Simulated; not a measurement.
# Sb4Ta5, r2SCAN: a self-consistent calculation at fixed positions

Program: an electronic-structure code (development build), plane waves with its own PAW datasets. The cell is a known structure type with other elements put in, then strained and with its atoms displaced. It was generated, and needn't be a real material.

## Input

Lengths are in Å, energies in eV and positions fractional. Keys for the starting density, mixing and convergence are left out.

```yaml
crystal:
  lattice:
    - [-0.06577, 0.003619, 3.60903]
    - [5.14363, -5.284497, 1.703902]
    - [5.181262, 5.256359, -1.894634]
  atoms:
    - { symbol: Sb, position: [0.286609, 0.77712, 0.338029] }
    - { symbol: Sb, position: [0.05828, 0.665484, 0.783102] }
    - { symbol: Sb, position: [0.710211, 0.221339, 0.660786] }
    - { symbol: Sb, position: [0.9343, 0.342609, 0.229736] }
    - { symbol: Ta, position: [0.374162, 0.926712, 0.684076] }
    - { symbol: Ta, position: [0.29893, 0.306429, 0.932629] }
    - { symbol: Ta, position: [0.606754, 0.068241, 0.31023] }
    - { symbol: Ta, position: [0.674378, 0.702408, 0.065506] }
    - { symbol: Ta, position: [0.992696, 0.996422, 0.004444] }
kpoints:
  mp_grid: { grid: [5, 3, 3], shift: [0.5, 0.0, 0.5] }
magnetization:
  spin_polarized: false
scf:
  occupations: { method: fermi_dirac }
  lower_state_search: "off"
hamiltonian:
  pseudopotentials: { kind: paw }
  xc: r2scan
basis:
  ecutwfc: 500
```

## Result

- Free energy: -75719.4240 eV per cell, -8413.2693 eV per atom (its zero depends on the PAW datasets)
- Energy extrapolated to zero smearing: -75719.3586 eV per cell
- Valence electrons: 125
- k-points at the start of the run: 23
- Spin: not polarised

Electrons near each atom are the smooth valence density's integral over a sphere (radii in Å: Sb 1.40, Ta 1.40). The spheres may overlap, only waves up to 11 Å⁻¹ are summed, and the values aren't ionic charges.

| Atom | Electrons |
|---|---|
| Sb 1 | 13.43 |
| Sb 2 | 13.44 |
| Sb 3 | 13.40 |
| Sb 4 | 13.34 |
| Ta 5 | 11.21 |
| Ta 6 | 11.17 |
| Ta 7 | 11.23 |
| Ta 8 | 11.28 |
| Ta 9 | 11.31 |

Long-wave Fourier components of the smooth valence density, as its integral over the cell times exp(-iG·r), in electrons:

| h k l | d, Å | Re | Im |
|---|---|---|---|
| 0 1 0 | 7.395 | 15.3 | 1.18 |
| 0 0 1 | 7.356 | 13.8 | -0.59 |
| 0 1 -1 | 5.272 | -6.92 | 1.25 |
| 0 1 1 | 5.160 | -7.37 | 1.03 |
| 0 2 0 | 3.697 | -23.1 | 1.69 |
| 0 0 2 | 3.678 | -20.9 | 0.75 |
| 1 0 -1 | 3.445 | 6.02 | -0.67 |
| 1 0 0 | 3.415 | 4.02 | -0.42 |
| 1 1 -1 | 3.411 | 6.29 | 0.45 |
| 1 1 0 | 3.367 | 5.02 | -0.30 |
| 0 2 -1 | 3.333 | -7.23 | 1.30 |
| 0 1 -2 | 3.322 | 10.7 | 2.20 |
| 0 2 1 | 3.275 | 9.80 | -1.06 |
| 0 1 2 | 3.265 | -4.49 | -1.24 |

This state isn't known to be the ground state.
